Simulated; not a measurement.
# Cl12Al4, a composed functional: a self-consistent calculation at fixed positions

Program: an electronic-structure code (development build), plane waves with its own PAW datasets. The cell is a slab in vacuum. It was generated, and needn't be a real material.

## Input

Lengths are in Å, energies in eV and positions fractional. Keys for the starting density, mixing and convergence are left out.

```yaml
crystal:
  lattice:
    - [5.925264, 0.0, 0.0]
    - [1.022295, -6.336114, 0.0]
    - [0.0, 0.0, 26.4600956]
  atoms:
    - { symbol: Cl, position: [0.401604, 0.253245, 0.32123845] }
    - { symbol: Cl, position: [0.862971, 0.505102, 0.52038976] }
    - { symbol: Cl, position: [0.603955, 0.922591, 0.4215542] }
    - { symbol: Cl, position: [0.099153, 0.17336, 0.61432248] }
    - { symbol: Cl, position: [0.070324, 0.99585, 0.48240937] }
    - { symbol: Cl, position: [0.496638, 0.283783, 0.67876155] }
    - { symbol: Cl, position: [0.870068, 0.31628, 0.39518219] }
    - { symbol: Cl, position: [0.330749, 0.591957, 0.57914861] }
    - { symbol: Cl, position: [0.109547, 0.824202, 0.35355407] }
    - { symbol: Cl, position: [0.544597, 0.11217, 0.54096194] }
    - { symbol: Cl, position: [0.379262, 0.430363, 0.4582768] }
    - { symbol: Cl, position: [0.809237, 0.710113, 0.64750014] }
    - { symbol: Al, position: [0.697584, 0.242374, 0.4771054] }
    - { symbol: Al, position: [0.196964, 0.492257, 0.65811211] }
    - { symbol: Al, position: [0.724285, 0.049421, 0.34585949] }
    - { symbol: Al, position: [0.199663, 0.287884, 0.53363489] }
kpoints:
  mp_grid: { grid: [3, 3, 1], shift: [0.0, 0.5, 0.0] }
magnetization:
  spin_polarized: false
scf:
  occupations: { method: fermi_dirac, width: 0.026 }
  lower_state_search: "off"
hamiltonian:
  pseudopotentials: { kind: paw }
  xc:
    exchange: { pbe: { weight: 1.0, kappa: 0.991, mu: 0.1467 } }
    correlation: pbe
efield:
  axis: 3
  dipole_correction: true
  amplitude: -0.09
basis:
  ecutwfc: 420
```

## Result

- Free energy: -14894.8057 eV per cell, -930.9254 eV per atom (its zero depends on the PAW datasets)
- Energy extrapolated to zero smearing: -14894.8057 eV per cell
- Valence electrons: 96
- k-points at the start of the run: 5
- Spin: not polarised

Electrons near each atom are the smooth valence density's integral over a sphere (radii in Å: Cl 1.28, Al 1.40). The spheres may overlap, only waves up to 11 Å⁻¹ are summed, and the values aren't ionic charges.

| Atom | Electrons |
|---|---|
| Cl 1 | 6.16 |
| Cl 2 | 6.25 |
| Cl 3 | 6.22 |
| Cl 4 | 6.22 |
| Cl 5 | 6.17 |
| Cl 6 | 6.23 |
| Cl 7 | 6.21 |
| Cl 8 | 6.21 |
| Cl 9 | 6.10 |
| Cl 10 | 6.37 |
| Cl 11 | 6.29 |
| Cl 12 | 6.09 |
| Al 13 | 2.46 |
| Al 14 | 2.01 |
| Al 15 | 1.93 |
| Al 16 | 2.28 |

Long-wave Fourier components of the smooth valence density, as its integral over the cell times exp(-iG·r), in electrons:

| h k l | d, Å | Re | Im |
|---|---|---|---|
| 0 0 1 | 26.460 | -73.5 | 0.67 |
| 0 0 2 | 13.230 | 25.7 | -0.57 |
| 0 0 3 | 8.820 | 9.06 | -0.25 |
| 0 0 4 | 6.615 | -12.2 | 1.02 |
| 0 1 0 | 6.336 | -0.81 | -15.9 |
| 0 1 1 | 6.162 | 0.05 | 3.41 |
| 0 1 -1 | 6.162 | 1.03 | 18.9 |
| 1 0 0 | 5.850 | -3.21 | -2.92 |
| 0 1 2 | 5.715 | 0.24 | 6.85 |
| 0 1 -2 | 5.715 | -0.78 | -12.0 |
| 1 0 1 | 5.712 | 0.00 | 0.40 |
| 1 0 -1 | 5.712 | 1.40 | 2.35 |
| 1 0 2 | 5.350 | 0.04 | 1.91 |
| 1 0 -2 | 5.350 | 5.13 | 0.73 |

This state isn't known to be the ground state.
